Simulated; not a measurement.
# S4Al2Cu2, PBE +U with spin-orbit coupling: a self-consistent calculation at fixed positions

Program: an electronic-structure code (development build), plane waves with its own PAW datasets. The cell matches entry 1542201 of the Crystallography Open Database, at 0.978 times its volume per atom.

## Input

Lengths are in Å, energies in eV and positions fractional. Keys for the starting density, mixing and convergence are left out.

```yaml
crystal:
  lattice:
    - [-2.63639939, 2.63639939, 5.17155152]
    - [2.63639939, -2.63639939, 5.17155152]
    - [2.63639939, 2.63639939, -5.17155152]
  atoms:
    - { symbol: S, position: [0.375, 0.395, 0.52] }
    - { symbol: S, position: [0.605, 0.125, 0.98] }
    - { symbol: S, position: [0.875, 0.855, 0.48] }
    - { symbol: S, position: [0.145, 0.625, 0.02] }
    - { symbol: Al, position: [0.5, 0.5, 0.0] }
    - { symbol: Al, position: [0.25, 0.75, 0.5] }
    - { symbol: Cu, position: [0.0, 0.0, 0.0], spin: 1, spin_axis: [0.41352, 0.41352, -0.81117] }
    - { symbol: Cu, position: [0.75, 0.25, 0.5], spin: 1, spin_axis: [0.41352, 0.41352, -0.81117] }
kpoints:
  mp_grid: { grid: [4, 4, 5], shift: [0.0, 0.0, 0.0] }
magnetization:
  noncollinear: true
  spin_orbit: true
scf:
  occupations: { method: fermi_dirac }
hamiltonian:
  pseudopotentials: { kind: paw_fr }
  xc: pbe
  hubbard:
    projectors: all-electron-ortho-atomic
    sites: [{ species: Cu, l: d, u_eff: 3.11 }]
basis:
  ecutwfc: 420
```

## Result

- Free energy: -17940.1947 eV per cell, -2242.5243 eV per atom (its zero depends on the PAW datasets)
- Energy extrapolated to zero smearing: -17940.1947 eV per cell
- Valence electrons: 68
- k-points at the start of the run: 42
- Spin: spinor wavefunctions, with every site's spin moment under 0.01 μB

Electrons near each atom are the smooth valence density's integral over a sphere (radii in Å: S 1.32, Al 1.40, Cu 1.40). The spheres may overlap, only waves up to 11 Å⁻¹ are summed, and the values aren't ionic charges.

| Atom | Electrons |
|---|---|
| S 1 | 5.60 |
| S 2 | 5.60 |
| S 3 | 5.60 |
| S 4 | 5.60 |
| Al 5 | 2.77 |
| Al 6 | 2.77 |
| Cu 7 | 18.72 |
| Cu 8 | 18.72 |

Eigenvalues of the Hubbard occupation matrices (spin and orbital together):

- Cu 7 3d: 0.98 0.98 0.98 0.98 0.98 0.98 0.99 0.99 0.99 0.99
- Cu 8 3d: 0.98 0.98 0.98 0.98 0.98 0.98 0.99 0.99 0.99 0.99

Long-wave Fourier components of the smooth valence density, as its integral over the cell times exp(-iG·r), in electrons:

| h k l | d, Å | Re | Im |
|---|---|---|---|
| 0 1 0 | 4.698 | 14.6 | -14.6 |
| 0 1 -1 | 4.698 | 14.6 | 14.6 |
| 1 0 0 | 4.698 | 14.6 | 14.6 |
| 1 0 -1 | 4.698 | 14.6 | -14.6 |
| 0 2 -1 | 3.024 | 30.3 | -10.7 |
| 1 1 0 | 3.024 | 30.3 | 10.7 |
| 1 1 -2 | 3.024 | 30.3 | 10.7 |
| 2 0 -1 | 3.024 | 30.3 | -10.7 |
| 1 2 -2 | 2.886 | 14.5 | -14.5 |
| 1 2 -1 | 2.886 | 14.5 | 14.5 |
| 2 1 -2 | 2.886 | 14.5 | 14.5 |
| 2 1 -1 | 2.886 | 14.5 | -14.5 |
| 1 -1 1 | 2.636 | 19.9 | 0.00 |
| 1 -1 -1 | 2.636 | 19.9 | 0.00 |

This state isn't known to be the ground state.
